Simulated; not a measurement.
# Nb2Ir2Sn8, r2SCAN: a self-consistent calculation at fixed positions

Program: an electronic-structure code (development build), plane waves with its own PAW datasets. The cell is a known structure type with other elements put in, at an estimated volume. It was generated, and needn't be a real material.

## Input

Lengths are in Å, energies in eV and positions fractional. Keys for the starting density, mixing and convergence are left out.

```yaml
crystal:
  lattice:
    - [0.0, 6.676703, 0.0]
    - [6.676703, 0.0, 0.0]
    - [3.338351, 3.338351, -5.759116]
  atoms:
    - { symbol: Nb, position: [0.0, 0.0, 0.0] }
    - { symbol: Nb, position: [0.5, 0.5, 0.0] }
    - { symbol: Ir, position: [0.25, 0.25, 0.5] }
    - { symbol: Ir, position: [0.75, 0.75, 0.5] }
    - { symbol: Sn, position: [0.70492, 0.52566, 0.26942] }
    - { symbol: Sn, position: [0.52566, 0.02566, 0.26942] }
    - { symbol: Sn, position: [0.02566, 0.20492, 0.26942] }
    - { symbol: Sn, position: [0.20492, 0.70492, 0.26942] }
    - { symbol: Sn, position: [0.79508, 0.29508, 0.73058] }
    - { symbol: Sn, position: [0.97434, 0.79508, 0.73058] }
    - { symbol: Sn, position: [0.47434, 0.97434, 0.73058] }
    - { symbol: Sn, position: [0.29508, 0.47434, 0.73058] }
kpoints:
  mp_grid: { grid: [3, 3, 3], shift: [0.0, 0.0, 0.5] }
magnetization:
  spin_polarized: false
scf:
  occupations: { method: gaussian, width: 0.0347 }
  lower_state_search: "off"
hamiltonian:
  pseudopotentials: { kind: paw }
  xc: r2scan
basis:
  ecutwfc: 500
```

## Result

- Free energy: -81333.3692 eV per cell, -6777.7808 eV per atom (its zero depends on the PAW datasets)
- Energy extrapolated to zero smearing: -81333.3639 eV per cell
- Valence electrons: 172
- k-points at the start of the run: 6
- Spin: not polarised

Electrons near each atom are the smooth valence density's integral over a sphere (radii in Å: Nb 1.40, Ir 1.40, Sn 1.40). The spheres may overlap, only waves up to 11 Å⁻¹ are summed, and the values aren't ionic charges.

| Atom | Electrons |
|---|---|
| Nb 1 | 11.33 |
| Nb 2 | 11.33 |
| Ir 3 | 16.04 |
| Ir 4 | 16.04 |
| Sn 5 | 12.31 |
| Sn 6 | 12.31 |
| Sn 7 | 12.31 |
| Sn 8 | 12.31 |
| Sn 9 | 12.31 |
| Sn 10 | 12.31 |
| Sn 11 | 12.31 |
| Sn 12 | 12.31 |

Long-wave Fourier components of the smooth valence density, as its integral over the cell times exp(-iG·r), in electrons:

| h k l | d, Å | Re | Im |
|---|---|---|---|
| 0 0 1 | 5.759 | -19.2 | 0.00 |
| 1 -1 0 | 4.721 | 21.8 | 0.00 |
| 1 1 1 | 4.721 | 21.8 | 0.00 |
| 1 1 0 | 3.651 | -4.57 | 0.00 |
| 1 1 2 | 3.651 | -4.57 | 0.00 |
| 1 -1 1 | 3.651 | -4.57 | 0.00 |
| 1 -1 -1 | 3.651 | -4.57 | 0.00 |
| 0 2 1 | 3.338 | 6.68 | 0.00 |
| 2 0 1 | 3.338 | 6.68 | 0.00 |
| 1 2 1 | 2.890 | 31.9 | 0.00 |
| 2 1 1 | 2.890 | -31.9 | 0.00 |
| 1 2 2 | 2.890 | 31.9 | 0.00 |
| 1 -2 0 | 2.890 | -31.9 | 0.00 |
| 1 -2 -1 | 2.890 | -31.9 | 0.00 |

This state isn't known to be the ground state.
